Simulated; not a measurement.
# Re2Ga2Si2, a composed functional: a self-consistent calculation at fixed positions

Program: an electronic-structure code (development build), plane waves with its own PAW datasets. The cell is strained, with displaced atoms. It was generated, and needn't be a real material.

## Input

Lengths are in Å, energies in eV and positions fractional. Keys for the starting density, mixing and convergence are left out.

```yaml
crystal:
  lattice:
    - [3.246374, 0.011207, 0.042163]
    - [0.011207, 3.27751, -0.02711]
    - [0.106313, -0.068356, 8.527089]
  atoms:
    - { symbol: Re, position: [0.747744, 0.794471, 0.732695] }
    - { symbol: Re, position: [0.293365, 0.260362, 0.228804] }
    - { symbol: Ga, position: [0.164178, 0.315967, 0.938459] }
    - { symbol: Ga, position: [0.788162, 0.688802, 0.116763] }
    - { symbol: Si, position: [0.772416, 0.766014, 0.397367] }
    - { symbol: Si, position: [0.331537, 0.298628, 0.608978] }
kpoints:
  mp_grid: { grid: [6, 6, 2], shift: [0.0, 0.0, 0.5] }
magnetization:
  spin_polarized: false
scf:
  occupations: { method: methfessel_paxton, width: 0.0201 }
  lower_state_search: "off"
hamiltonian:
  pseudopotentials: { kind: paw }
  xc: { exchange: slater, correlation: lda }
basis:
  ecutwfc: 420
```

## Result

- Free energy: -29845.3614 eV per cell, -4974.2269 eV per atom (its zero depends on the PAW datasets)
- Energy extrapolated to zero smearing: -29845.3614 eV per cell
- Valence electrons: 64
- k-points at the start of the run: 36
- Spin: not polarised

Electrons near each atom are the smooth valence density's integral over a sphere (radii in Å: Re 1.40, Ga 1.40, Si 1.40). The spheres may overlap, only waves up to 11 Å⁻¹ are summed, and the values aren't ionic charges.

| Atom | Electrons |
|---|---|
| Re 1 | 13.71 |
| Re 2 | 13.93 |
| Ga 3 | 12.33 |
| Ga 4 | 12.95 |
| Si 5 | 3.37 |
| Si 6 | 3.66 |

Long-wave Fourier components of the smooth valence density, as its integral over the cell times exp(-iG·r), in electrons:

| h k l | d, Å | Re | Im |
|---|---|---|---|
| 0 0 1 | 8.524 | 15.5 | -3.42 |
| 0 0 2 | 4.262 | -11.6 | -8.54 |
| 0 1 0 | 3.277 | -5.82 | -0.19 |
| 1 0 0 | 3.245 | 4.07 | 1.52 |
| 0 1 -1 | 3.076 | 0.09 | -7.10 |
| 1 0 1 | 3.059 | -0.21 | -0.84 |
| 0 1 1 | 3.042 | -12.3 | -0.02 |
| 1 0 -1 | 3.008 | 12.0 | -4.73 |
| 0 0 3 | 2.841 | -1.36 | 0.70 |
| 0 1 -2 | 2.619 | -15.6 | -5.20 |
| 1 0 2 | 2.615 | 16.9 | -2.55 |
| 0 1 2 | 2.578 | 7.34 | -3.67 |
| 1 0 -2 | 2.551 | -6.54 | -6.40 |
| 1 1 0 | 2.314 | -27.0 | 1.70 |

This state isn't known to be the ground state.
